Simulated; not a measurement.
# Nb2H4, HSE06: a self-consistent calculation at fixed positions

Program: an electronic-structure code (development build), plane waves with its own PAW datasets. The cell is strained, with displaced atoms. It was generated, and needn't be a real material.

## Input

Lengths are in Å, energies in eV and positions fractional. Keys for the starting density, mixing and convergence are left out.

```yaml
crystal:
  lattice:
    - [-2.217235, 4.481627, 2.248721]
    - [2.32437, 0.06489, 2.226077]
    - [2.37929, 2.316856, 0.00997]
  atoms:
    - { symbol: Nb, position: [0.973705, 0.998221, 0.092938], spin: 1.0 }
    - { symbol: Nb, position: [0.498062, 0.543808, 0.983222], spin: -1.0 }
    - { symbol: H, position: [0.149265, 0.421631, 0.188052] }
    - { symbol: H, position: [0.598897, 0.952755, 0.195735] }
    - { symbol: H, position: [0.334712, 0.079842, 0.825339] }
    - { symbol: H, position: [0.874657, 0.625626, 0.721478] }
kpoints:
  mp_grid: { grid: [4, 7, 7], shift: [0, 0, 0] }
magnetization:
  spin_polarized: true
scf:
  occupations: { method: fermi_dirac, width: 0.0291 }
hamiltonian:
  pseudopotentials: { kind: paw }
  xc: hse06
basis:
  ecutwfc: 420
```

## Result

- Free energy: -9172.6965 eV per cell, -1528.7827 eV per atom (its zero depends on the PAW datasets)
- Energy extrapolated to zero smearing: -9172.6947 eV per cell
- Valence electrons: 30
- k-points at the start of the run: 99
- Spin: collinear, with every site's spin moment under 0.01 μB

Electrons near each atom are the smooth valence density's integral over a sphere (radii in Å: Nb 1.40, H 0.66). The spheres may overlap, only waves up to 11 Å⁻¹ are summed, and the values aren't ionic charges.

| Atom | Electrons |
|---|---|
| Nb 1 | 11.59 |
| Nb 2 | 11.58 |
| H 3 | 0.77 |
| H 4 | 0.79 |
| H 5 | 0.76 |
| H 6 | 0.82 |

Long-wave Fourier components of the smooth valence density, as its integral over the cell times exp(-iG·r), in electrons:

| h k l | d, Å | Re | Im |
|---|---|---|---|
| 1 0 0 | 5.179 | -0.16 | 1.25 |
| 0 1 1 | 2.823 | -0.90 | -2.67 |
| 1 0 1 | 2.757 | -0.85 | -3.38 |
| 0 1 0 | 2.681 | 0.38 | 1.71 |
| 1 1 1 | 2.670 | 11.3 | -3.27 |
| 0 0 1 | 2.654 | 11.2 | -2.59 |
| 2 0 0 | 2.590 | 10.5 | 1.93 |
| 1 -1 0 | 2.572 | 10.3 | 2.29 |
| 1 -1 -1 | 2.323 | 6.18 | 3.95 |
| 2 0 1 | 2.261 | 7.06 | -1.06 |
| 1 1 0 | 2.227 | 6.82 | -0.25 |
| 1 0 -1 | 2.099 | -1.20 | 2.49 |
| 2 1 1 | 2.087 | 0.04 | -0.54 |
| 2 -1 0 | 2.051 | 0.31 | -0.13 |

This state isn't known to be the ground state.
